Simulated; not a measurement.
# Si2PrIn3, r2SCAN: a self-consistent calculation at fixed positions

Program: an electronic-structure code (development build), plane waves with its own PAW datasets. The cell is a known structure type with other elements put in, then strained and with its atoms displaced. It was generated, and needn't be a real material.

## Input

Lengths are in Å, energies in eV and positions fractional. Keys for the starting density, mixing and convergence are left out.

```yaml
crystal:
  lattice:
    - [3.31879, 5.675573, -0.000993]
    - [-3.167538, 5.588248, 0.074874]
    - [-0.041348, 0.023248, 3.548507]
  atoms:
    - { symbol: Si, position: [0.332019, 0.343998, 0.999497] }
    - { symbol: Si, position: [0.660047, 0.674968, 0.998057] }
    - { symbol: Pr, position: [0.999613, 0.01728, 0.018511] }
    - { symbol: In, position: [0.515509, 0.488465, 0.472983] }
    - { symbol: In, position: [0.493853, 0.996891, 0.534865] }
    - { symbol: In, position: [0.012411, 0.488552, 0.508499] }
kpoints:
  mp_grid: { grid: [3, 3, 5], shift: [0.5, 0.5, 0.0] }
magnetization:
  spin_polarized: true
scf:
  occupations: { method: fermi_dirac }
hamiltonian:
  pseudopotentials: { kind: paw }
  xc: r2scan
basis:
  ecutwfc: 500
```

## Result

- Free energy: -25060.1678 eV per cell, -4176.6946 eV per atom (its zero depends on the PAW datasets)
- Energy extrapolated to zero smearing: -25060.0829 eV per cell
- Valence electrons: 60
- k-points at the start of the run: 23
- Spin: collinear
- Total spin moment of the cell: about 3.2 μB

Electrons near each atom are the smooth valence density's integral over a sphere (radii in Å: Si 1.40, Pr 1.40, In 1.40). The spheres may overlap, only waves up to 11 Å⁻¹ are summed, and the values aren't ionic charges. The spin moments are the program's own, from other spheres that don't overlap.

| Atom | Electrons | Spin moment, μB |
|---|---|---|
| Si 1 | 3.63 | 0.03 |
| Si 2 | 3.63 | 0.03 |
| Pr 3 | 10.47 | 2.74 |
| In 4 | 11.75 | 0.00 |
| In 5 | 11.76 | 0.00 |
| In 6 | 11.70 | 0.01 |

Long-wave Fourier components of the smooth valence density, as its integral over the cell times exp(-iG·r), in electrons:

| h k l | d, Å | Re | Im |
|---|---|---|---|
| 1 0 0 | 5.686 | -3.91 | -0.25 |
| 1 1 0 | 5.630 | -3.76 | -1.81 |
| 0 1 0 | 5.554 | -3.88 | -2.27 |
| 0 0 1 | 3.547 | -15.5 | 0.11 |
| 2 1 0 | 3.287 | 1.06 | 1.78 |
| 1 -1 0 | 3.242 | 0.84 | 0.65 |
| 1 2 0 | 3.211 | 0.71 | -2.11 |
| 1 0 -1 | 3.029 | 11.6 | 0.76 |
| 0 1 1 | 3.027 | 11.9 | 2.31 |
| 1 1 1 | 3.020 | 12.0 | -3.99 |
| 1 0 1 | 2.991 | 11.9 | -0.51 |
| 1 1 -1 | 2.983 | 11.9 | 4.00 |
| 0 1 -1 | 2.954 | 12.0 | -1.42 |
| 2 0 0 | 2.843 | 25.8 | -1.98 |

This state isn't known to be the ground state. An open f shell has many self-consistent states, and a run often ends in a higher one.
